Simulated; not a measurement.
# Ir2Se6, PBEsol: a self-consistent calculation at fixed positions

Program: an electronic-structure code (development build), plane waves with its own PAW datasets. The cell is disordered. It was generated, and needn't be a real material.

## Input

Lengths are in Å, energies in eV and positions fractional. Keys for the starting density, mixing and convergence are left out.

```yaml
crystal:
  lattice:
    - [5.069533, -0.326687, -0.002308]
    - [0.018876, 5.077276, -0.764398]
    - [-0.283538, -0.280574, 6.745668]
  atoms:
    - { symbol: Ir, position: [0.285619, 0.073826, 0.992214] }
    - { symbol: Ir, position: [0.222156, 0.517723, 0.781213] }
    - { symbol: Se, position: [0.37463, 0.458792, 0.37119] }
    - { symbol: Se, position: [0.004859, 0.788235, 0.252693] }
    - { symbol: Se, position: [0.521979, 0.963243, 0.353211] }
    - { symbol: Se, position: [0.82761, 0.793854, 0.631403] }
    - { symbol: Se, position: [0.804466, 0.275948, 0.138926] }
    - { symbol: Se, position: [0.699953, 0.298164, 0.703491] }
kpoints:
  mp_grid: { grid: [4, 4, 3], shift: [0.5, 0.5, 0.0] }
magnetization:
  spin_polarized: false
scf:
  occupations: { method: fermi_dirac }
  lower_state_search: "off"
hamiltonian:
  pseudopotentials: { kind: paw }
  xc: pbesol
basis:
  ecutwfc: 420
```

## Result

- Free energy: -56136.4242 eV per cell, -7017.0530 eV per atom (its zero depends on the PAW datasets)
- Energy extrapolated to zero smearing: -56136.3050 eV per cell
- Valence electrons: 130
- k-points at the start of the run: 24
- Spin: not polarised

Electrons near each atom are the smooth valence density's integral over a sphere (radii in Å: Ir 1.40, Se 1.40). The spheres may overlap, only waves up to 11 Å⁻¹ are summed, and the values aren't ionic charges.

| Atom | Electrons |
|---|---|
| Ir 1 | 15.52 |
| Ir 2 | 15.53 |
| Se 3 | 14.86 |
| Se 4 | 14.82 |
| Se 5 | 14.96 |
| Se 6 | 14.86 |
| Se 7 | 14.78 |
| Se 8 | 14.82 |

Long-wave Fourier components of the smooth valence density, as its integral over the cell times exp(-iG·r), in electrons:

| h k l | d, Å | Re | Im |
|---|---|---|---|
| 0 0 1 | 6.626 | -5.72 | -7.59 |
| 1 0 0 | 5.064 | -3.40 | 2.43 |
| 0 1 0 | 5.029 | -0.64 | -5.11 |
| 0 1 -1 | 4.439 | 3.22 | -2.74 |
| 1 0 -1 | 4.128 | 14.4 | -16.1 |
| 1 0 1 | 3.926 | 7.37 | -9.41 |
| 1 -1 0 | 3.698 | -8.75 | -8.85 |
| 0 1 1 | 3.679 | 10.7 | -31.1 |
| 1 1 0 | 3.452 | 2.99 | 25.3 |
| 1 -1 1 | 3.381 | -14.5 | -5.99 |
| 0 0 2 | 3.313 | -26.7 | -0.96 |
| 1 1 -1 | 3.296 | 7.62 | -19.6 |
| 1 -1 -1 | 3.095 | -6.77 | -13.2 |
| 0 1 -2 | 3.050 | 21.8 | -4.31 |

This state isn't known to be the ground state.
